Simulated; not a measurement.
# Sr8Cd16, r2SCAN: a self-consistent calculation at fixed positions

Program: an electronic-structure code (development build), plane waves with its own PAW datasets. The cell is strained, with displaced atoms. It was generated, and needn't be a real material.

## Input

Lengths are in Å, energies in eV and positions fractional. Keys for the starting density, mixing and convergence are left out.

```yaml
crystal:
  lattice:
    - [0.010066, 0.002839, 8.324814]
    - [4.964641, -7.883344, 0.003321]
    - [4.968191, 7.885582, 0.0087]
  atoms:
    - { symbol: Sr, position: [0.047762, 0.375351, 0.604436] }
    - { symbol: Sr, position: [0.065561, 0.884965, 0.134066] }
    - { symbol: Sr, position: [0.528832, 0.36237, 0.109718] }
    - { symbol: Sr, position: [0.538442, 0.861415, 0.615807] }
    - { symbol: Sr, position: [0.457612, 0.132702, 0.375012] }
    - { symbol: Sr, position: [0.463418, 0.639757, 0.886649] }
    - { symbol: Sr, position: [0.940307, 0.111845, 0.881707] }
    - { symbol: Sr, position: [0.960608, 0.626351, 0.360302] }
    - { symbol: Cd, position: [0.339233, 0.222639, 0.766614] }
    - { symbol: Cd, position: [0.360113, 0.74005, 0.286848] }
    - { symbol: Cd, position: [0.832863, 0.254237, 0.289171] }
    - { symbol: Cd, position: [0.844219, 0.712906, 0.782203] }
    - { symbol: Cd, position: [0.322523, 0.008638, 0.988811] }
    - { symbol: Cd, position: [0.341236, 0.520856, 0.447947] }
    - { symbol: Cd, position: [0.835048, 0.025432, 0.480541] }
    - { symbol: Cd, position: [0.856988, 0.5311, 0.973447] }
    - { symbol: Cd, position: [0.146229, 0.260832, 0.227644] }
    - { symbol: Cd, position: [0.164628, 0.758351, 0.695958] }
    - { symbol: Cd, position: [0.64451, 0.271517, 0.726646] }
    - { symbol: Cd, position: [0.676018, 0.78152, 0.221961] }
    - { symbol: Cd, position: [0.159936, 0.48659, 0.041322] }
    - { symbol: Cd, position: [0.15639, 0.969118, 0.517728] }
    - { symbol: Cd, position: [0.651415, 0.489195, 0.567712] }
    - { symbol: Cd, position: [0.682862, 0.995239, 0.043668] }
kpoints:
  mp_grid: { grid: [2, 2, 2], shift: [0.5, 0.0, 0.0] }
magnetization:
  spin_polarized: false
scf:
  occupations: { method: gaussian, width: 0.1607 }
  lower_state_search: "off"
hamiltonian:
  pseudopotentials: { kind: paw }
  xc: r2scan
basis:
  ecutwfc: 500
```

## Result

- Free energy: -160739.2998 eV per cell, -6697.4708 eV per atom (its zero depends on the PAW datasets)
- Energy extrapolated to zero smearing: -160739.1993 eV per cell
- Valence electrons: 400
- k-points at the start of the run: 4
- Spin: not polarised

Electrons near each atom are the smooth valence density's integral over a sphere (radii in Å: Sr 1.40, Cd 1.40). The spheres may overlap, only waves up to 11 Å⁻¹ are summed, and the values aren't ionic charges.

| Atom | Electrons |
|---|---|
| Sr 1 | 8.02 |
| Sr 2 | 8.05 |
| Sr 3 | 8.02 |
| Sr 4 | 8.02 |
| Sr 5 | 8.03 |
| Sr 6 | 8.03 |
| Sr 7 | 8.01 |
| Sr 8 | 8.04 |
| Cd 9 | 18.82 |
| Cd 10 | 18.86 |
| Cd 11 | 18.87 |
| Cd 12 | 18.84 |
| Cd 13 | 18.82 |
| Cd 14 | 18.84 |
| Cd 15 | 18.82 |
| Cd 16 | 18.83 |
| Cd 17 | 18.89 |
| Cd 18 | 18.82 |
| Cd 19 | 18.85 |
| Cd 20 | 18.85 |
| Cd 21 | 18.82 |
| Cd 22 | 18.84 |
| Cd 23 | 18.85 |
| Cd 24 | 18.83 |

Long-wave Fourier components of the smooth valence density, as the integral over the cell of the density times exp(-iG·r), in electrons:

| h k l | d, Å | Re | Im |
|---|---|---|---|
| 0 0 1 | 8.406 | -4.58 | -6.45 |
| 0 1 0 | 8.403 | -0.77 | 3.50 |
| 1 0 0 | 8.325 | 2.53 | -0.17 |
| 0 1 -1 | 7.885 | 0.34 | 6.29 |
| 1 0 1 | 5.922 | -1.72 | 0.27 |
| 1 1 0 | 5.919 | 2.17 | 0.10 |
| 1 -1 0 | 5.909 | -3.26 | -3.01 |
| 1 0 -1 | 5.908 | 9.54 | 8.65 |
| 1 -1 1 | 5.726 | 63.2 | 0.38 |
| 1 1 -1 | 5.723 | -52.9 | -2.24 |
| 0 1 1 | 4.966 | -0.32 | -7.51 |
| 0 1 -2 | 4.647 | 7.41 | 7.42 |
| 0 2 -1 | 4.645 | -3.06 | -4.86 |
| 1 1 1 | 4.270 | -86.2 | 5.55 |

This state isn't known to be the ground state.
